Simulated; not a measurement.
# YSnIn5, a composed functional: a self-consistent calculation at fixed positions

Program: an electronic-structure code (development build), plane waves with its own PAW datasets. The cell is a known structure type with other elements put in, then strained and with its atoms displaced. It was generated, and needn't be a real material.

## Input

Lengths are in Å, energies in eV and positions fractional. Keys for the starting density, mixing and convergence are left out.

```yaml
crystal:
  lattice:
    - [4.83948, 0.028895, -0.189322]
    - [0.028895, 4.608101, 0.053507]
    - [-0.306085, 0.086507, 7.439188]
  atoms:
    - { symbol: "Y", position: [0.015127, 0.007361, 0.993551] }
    - { symbol: Sn, position: [0.003628, 0.976691, 0.498128] }
    - { symbol: In, position: [0.528897, 0.503363, 0.996851] }
    - { symbol: In, position: [0.971572, 0.521334, 0.285816] }
    - { symbol: In, position: [0.468314, 0.012072, 0.303082] }
    - { symbol: In, position: [0.000951, 0.501564, 0.695172] }
    - { symbol: In, position: [0.497607, 0.998022, 0.708317] }
kpoints:
  mp_grid: { grid: [2, 2, 1], shift: [0, 0, 0] }
magnetization:
  spin_polarized: false
scf:
  occupations: { method: fermi_dirac }
hamiltonian:
  pseudopotentials: { kind: paw }
  xc: { preset: r2scan0, exx: 0.166 }
basis:
  ecutwfc: 500
```

## Result

The hybrid ran on the mesh above. Its free energy and density were then corrected to a 4×4×3 mesh, by adding the change that an r2SCAN run showed between the two meshes.

- Free energy: -37955.8693 eV per cell, -5422.2670 eV per atom (its zero depends on the PAW datasets)
- Valence electrons: 90
- k-points at the start of the run: 4
- Spin: not polarised

Electrons near each atom are the smooth valence density's integral over a sphere (radii in Å: Y 1.40, Sn 1.40, In 1.40). The spheres may overlap, only waves up to 11 Å⁻¹ are summed, and the values aren't ionic charges.

| Atom | Electrons |
|---|---|
| Y 1 | 8.87 |
| Sn 2 | 12.58 |
| In 3 | 11.48 |
| In 4 | 11.64 |
| In 5 | 11.57 |
| In 6 | 11.63 |
| In 7 | 11.57 |

Long-wave Fourier components of the smooth valence density, as its integral over the cell times exp(-iG·r), in electrons:

| h k l | d, Å | Re | Im |
|---|---|---|---|
| 0 0 1 | 7.420 | -4.82 | 0.32 |
| 1 0 0 | 4.827 | 8.80 | 0.41 |
| 0 1 0 | 4.607 | 8.31 | 2.22 |
| 1 0 -1 | 4.204 | -12.5 | 2.13 |
| 0 1 1 | 3.957 | -12.2 | -1.25 |
| 1 0 1 | 3.905 | -12.1 | 0.97 |
| 0 1 -1 | 3.873 | -12.9 | -2.08 |
| 0 0 2 | 3.710 | -4.73 | 0.38 |
| 1 1 0 | 3.356 | -10.4 | -2.89 |
| 1 -1 0 | 3.310 | -9.61 | -7.89 |
| 1 -1 -1 | 3.108 | 17.9 | 1.41 |
| 1 1 -1 | 3.103 | 14.6 | -3.29 |
| 1 0 -2 | 3.063 | 5.57 | 2.91 |
| 1 1 1 | 3.014 | 12.0 | -2.56 |

This state isn't known to be the ground state.
